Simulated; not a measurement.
# ZnY, a composed functional: a self-consistent calculation at fixed positions

Program: an electronic-structure code (development build), plane waves with its own PAW datasets. The cell is a known structure type with other elements put in, at an estimated volume. It was generated, and needn't be a real material.

## Input

Lengths are in Å, energies in eV and positions fractional. Keys for the starting density, mixing and convergence are left out.

```yaml
crystal:
  lattice:
    - [3.729323, 0.0, 0.0]
    - [0.0, 3.729323, 0.0]
    - [0.0, 0.0, 3.729323]
  atoms:
    - { symbol: Zn, position: [0.0, 0.0, 0.0] }
    - { symbol: "Y", position: [0.5, 0.5, 0.5] }
kpoints:
  mp_grid: { grid: [5, 5, 5], shift: [0.0, 0.0, 0.0] }
magnetization:
  spin_polarized: false
scf:
  occupations: { method: fermi_dirac }
  lower_state_search: "off"
hamiltonian:
  pseudopotentials: { kind: paw }
  xc:
    exchange: { pbe: { weight: 1.0, kappa: 0.786, mu: 0.2599 } }
    correlation: lyp
basis:
  ecutwfc: 420
```

## Result

- Free energy: -7208.3089 eV per cell, -3604.1545 eV per atom (its zero depends on the PAW datasets)
- Energy extrapolated to zero smearing: -7208.2674 eV per cell
- Valence electrons: 23
- k-points at the start of the run: 10
- Spin: not polarised

Electrons near each atom are the smooth valence density's integral over a sphere (radii in Å: Zn 1.40, Y 1.40). The spheres may overlap, only waves up to 11 Å⁻¹ are summed, and the values aren't ionic charges.

| Atom | Electrons |
|---|---|
| Zn 1 | 11.19 |
| Y 2 | 8.82 |

Long-wave Fourier components of the smooth valence density, as its integral over the cell times exp(-iG·r), in electrons:

| h k l | d, Å | Re | Im |
|---|---|---|---|
| 0 0 1 | 3.729 | 2.97 | 0.00 |
| 0 1 0 | 3.729 | 2.97 | 0.00 |
| 1 0 0 | 3.729 | 2.97 | 0.00 |
| 0 1 1 | 2.637 | 12.2 | 0.00 |
| 0 1 -1 | 2.637 | 12.2 | 0.00 |
| 1 0 1 | 2.637 | 12.2 | 0.00 |
| 1 0 -1 | 2.637 | 12.2 | 0.00 |
| 1 1 0 | 2.637 | 12.2 | 0.00 |
| 1 -1 0 | 2.637 | 12.2 | 0.00 |
| 1 1 1 | 2.153 | 3.35 | 0.00 |
| 1 1 -1 | 2.153 | 3.35 | 0.00 |
| 1 -1 1 | 2.153 | 3.35 | 0.00 |
| 1 -1 -1 | 2.153 | 3.35 | 0.00 |
| 0 0 2 | 1.865 | 8.47 | 0.00 |

This state isn't known to be the ground state.
